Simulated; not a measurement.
# Rh3Zn, PBE: a self-consistent calculation at fixed positions

Program: an electronic-structure code (development build), plane waves with its own PAW datasets. The cell is a known structure type with other elements put in, then strained and with its atoms displaced. It was generated, and needn't be a real material.

## Input

Lengths are in Å, energies in eV and positions fractional. Keys for the starting density, mixing and convergence are left out.

```yaml
crystal:
  lattice:
    - [3.649274, 0.091974, -0.077155]
    - [0.091974, 3.787514, -0.026349]
    - [-0.077155, -0.026349, 3.618568]
  atoms:
    - { symbol: Rh, position: [0.037719, 0.474298, 0.521202] }
    - { symbol: Rh, position: [0.510564, 0.003057, 0.465143] }
    - { symbol: Rh, position: [0.524346, 0.488184, 0.989908] }
    - { symbol: Zn, position: [0.947782, 0.006902, 0.979824] }
kpoints:
  mp_grid: { grid: [5, 5, 5], shift: [0.0, 0.0, 0.5] }
magnetization:
  spin_polarized: false
scf:
  occupations: { method: fermi_dirac, width: 0.1339 }
  lower_state_search: "off"
hamiltonian:
  pseudopotentials: { kind: paw }
  xc: pbe
basis:
  ecutwfc: 420
```

## Result

- Free energy: -22526.8389 eV per cell, -5631.7097 eV per atom (its zero depends on the PAW datasets)
- Energy extrapolated to zero smearing: -22526.7186 eV per cell
- Valence electrons: 63
- k-points at the start of the run: 63
- Spin: not polarised

Electrons near each atom are the smooth valence density's integral over a sphere (radii in Å: Rh 1.40, Zn 1.40). The spheres may overlap, only waves up to 11 Å⁻¹ are summed, and the values aren't ionic charges.

| Atom | Electrons |
|---|---|
| Rh 1 | 16.74 |
| Rh 2 | 16.71 |
| Rh 3 | 16.76 |
| Zn 4 | 12.12 |

Long-wave Fourier components of the smooth valence density, as its integral over the cell times exp(-iG·r), in electrons:

| h k l | d, Å | Re | Im |
|---|---|---|---|
| 0 1 0 | 3.784 | -2.92 | -3.62 |
| 1 0 0 | 3.643 | -3.67 | 2.83 |
| 0 0 1 | 3.616 | -2.67 | 0.92 |
| 1 1 0 | 2.691 | -2.07 | 3.04 |
| 0 1 -1 | 2.631 | -1.94 | 3.57 |
| 1 0 -1 | 2.622 | -1.93 | 1.91 |
| 0 1 1 | 2.598 | -1.38 | -2.24 |
| 1 -1 0 | 2.562 | -1.59 | 4.73 |
| 1 0 1 | 2.514 | -1.69 | 8.81 |
| 1 1 -1 | 2.201 | 29.3 | -1.85 |
| 1 1 1 | 2.119 | 27.6 | 2.02 |
| 1 -1 -1 | 2.112 | 27.3 | -4.25 |
| 1 -1 1 | 2.070 | 25.6 | -0.38 |
| 0 2 0 | 1.892 | 23.9 | 2.06 |

This state isn't known to be the ground state.
